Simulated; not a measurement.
# Si2LuRh2, r2SCAN: a self-consistent calculation at fixed positions

Program: an electronic-structure code (development build), plane waves with its own PAW datasets. The cell is a slab in vacuum. It was generated, and needn't be a real material.

## Input

Lengths are in Å, energies in eV and positions fractional. Keys for the starting density, mixing and convergence are left out.

```yaml
crystal:
  lattice:
    - [5.597376, 0.0, 0.0]
    - [2.86356, -5.098607, 0.0]
    - [0.0, 0.0, 10.750885]
  atoms:
    - { symbol: Si, position: [0.306604, 0.999002, 0.207069] }
    - { symbol: Si, position: [0.69254, 0.273883, 0.168128] }
    - { symbol: Lu, position: [0.999128, 0.621643, 0.196741] }
    - { symbol: Rh, position: [0.518204, 0.587599, 0.04844] }
    - { symbol: Rh, position: [0.541174, 0.108315, 0.062525] }
kpoints:
  mp_grid: { grid: [4, 4, 1], shift: [0.0, 0.5, 0.0] }
magnetization:
  spin_polarized: false
scf:
  occupations: { method: methfessel_paxton, width: 0.0124 }
  lower_state_search: "off"
hamiltonian:
  pseudopotentials: { kind: paw }
  xc: r2scan
basis:
  ecutwfc: 500
```

## Result

- Free energy: -28848.0770 eV per cell, -5769.6154 eV per atom (its zero depends on the PAW datasets)
- Energy extrapolated to zero smearing: -28848.0770 eV per cell
- Valence electrons: 67
- k-points at the start of the run: 8
- Spin: not polarised

Electrons near each atom are the smooth valence density's integral over a sphere (radii in Å: Si 1.40, Lu 1.40, Rh 1.40). The spheres may overlap, only waves up to 11 Å⁻¹ are summed, and the values aren't ionic charges.

| Atom | Electrons |
|---|---|
| Si 1 | 3.09 |
| Si 2 | 4.67 |
| Lu 3 | 22.56 |
| Rh 4 | 16.32 |
| Rh 5 | 16.60 |

Long-wave Fourier components of the smooth valence density, as its integral over the cell times exp(-iG·r), in electrons:

| h k l | d, Å | Re | Im |
|---|---|---|---|
| 0 0 1 | 10.751 | 41.4 | -40.4 |
| 0 0 2 | 5.375 | 1.71 | -36.0 |
| 0 1 0 | 5.099 | -14.1 | 10.5 |
| 1 1 0 | 4.933 | -10.8 | 15.2 |
| 1 0 0 | 4.880 | -8.59 | 5.36 |
| 0 1 1 | 4.607 | 4.32 | 13.9 |
| 0 1 -1 | 4.607 | -16.1 | -8.98 |
| 1 1 1 | 4.484 | 12.0 | 19.2 |
| 1 1 -1 | 4.484 | -14.4 | -6.03 |
| 1 0 1 | 4.444 | -17.1 | -3.16 |
| 1 0 -1 | 4.444 | -20.6 | 13.7 |
| 0 1 2 | 3.699 | 12.5 | -2.38 |
| 0 1 -2 | 3.699 | 2.48 | -16.9 |
| 1 1 2 | 3.635 | 23.6 | -1.16 |

This state isn't known to be the ground state.
